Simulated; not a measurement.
# Be4C2, a composed functional: a self-consistent calculation at fixed positions

Program: an electronic-structure code (development build), plane waves with its own PAW datasets. The cell is strained, with displaced atoms. It was generated, and needn't be a real material.

## Input

Lengths are in Å, energies in eV and positions fractional. Keys for the starting density, mixing and convergence are left out.

```yaml
crystal:
  lattice:
    - [-4.230698, 2.07805, 2.2128]
    - [2.132202, 0.025367, 2.221139]
    - [2.141415, 2.114027, 0.016154]
  atoms:
    - { symbol: Be, position: [0.133066, 0.397052, 0.342556] }
    - { symbol: Be, position: [0.629045, 0.85738, 0.869094] }
    - { symbol: Be, position: [0.411374, 0.130071, 0.099764] }
    - { symbol: Be, position: [0.895062, 0.687188, 0.603057] }
    - { symbol: C, position: [0.001339, 0.952957, 0.009633] }
    - { symbol: C, position: [0.485522, 0.523337, 0.497498] }
kpoints:
  mp_grid: { grid: [2, 4, 5], shift: [0, 0, 0] }
magnetization:
  spin_polarized: false
scf:
  occupations: { method: fermi_dirac }
hamiltonian:
  pseudopotentials: { kind: paw }
  xc:
    exchange: pbe
    correlation: pbe
    exx: [{ coeff: 0.196, omega: 0.533 }, { coeff: 0.08 }]
basis:
  ecutwfc: 420
```

## Result

The hybrid ran on the mesh above. Its free energy and density were then corrected to a 4×7×7 mesh, by adding the change that a PBE run showed between the two meshes.

- Free energy: -873.8272 eV per cell, -145.6379 eV per atom (its zero depends on the PAW datasets)
- Valence electrons: 16
- k-points at the start of the run: 22
- Spin: not polarised

Electrons near each atom are the smooth valence density's integral over a sphere (radii in Å: Be 1.31, C 1.06). The spheres may overlap, only waves up to 11 Å⁻¹ are summed, and the values aren't ionic charges.

| Atom | Electrons |
|---|---|
| Be 1 | 3.41 |
| Be 2 | 3.27 |
| Be 3 | 3.43 |
| Be 4 | 3.33 |
| C 5 | 4.25 |
| C 6 | 4.28 |

Long-wave Fourier components of the smooth valence density, as its integral over the cell times exp(-iG·r), in electrons:

| h k l | d, Å | Re | Im |
|---|---|---|---|
| 1 0 0 | 4.935 | -0.06 | -0.26 |
| 0 1 0 | 2.641 | -0.03 | 1.20 |
| 1 -1 -1 | 2.586 | -0.15 | -1.21 |
| 0 0 1 | 2.548 | 0.05 | -0.20 |
| 0 1 1 | 2.501 | 3.85 | 0.24 |
| 1 0 -1 | 2.477 | 3.85 | 0.35 |
| 2 0 0 | 2.467 | 4.13 | 0.31 |
| 1 -1 0 | 2.461 | 3.82 | -0.11 |
| 1 1 0 | 2.215 | 2.37 | 0.65 |
| 2 -1 -1 | 2.126 | 2.19 | 0.31 |
| 1 0 1 | 2.099 | 2.23 | 0.04 |
| 1 1 1 | 1.991 | -0.10 | 0.36 |
| 2 0 -1 | 1.984 | 0.07 | -0.17 |
| 2 -1 0 | 1.928 | 0.03 | -0.74 |

This state isn't known to be the ground state.
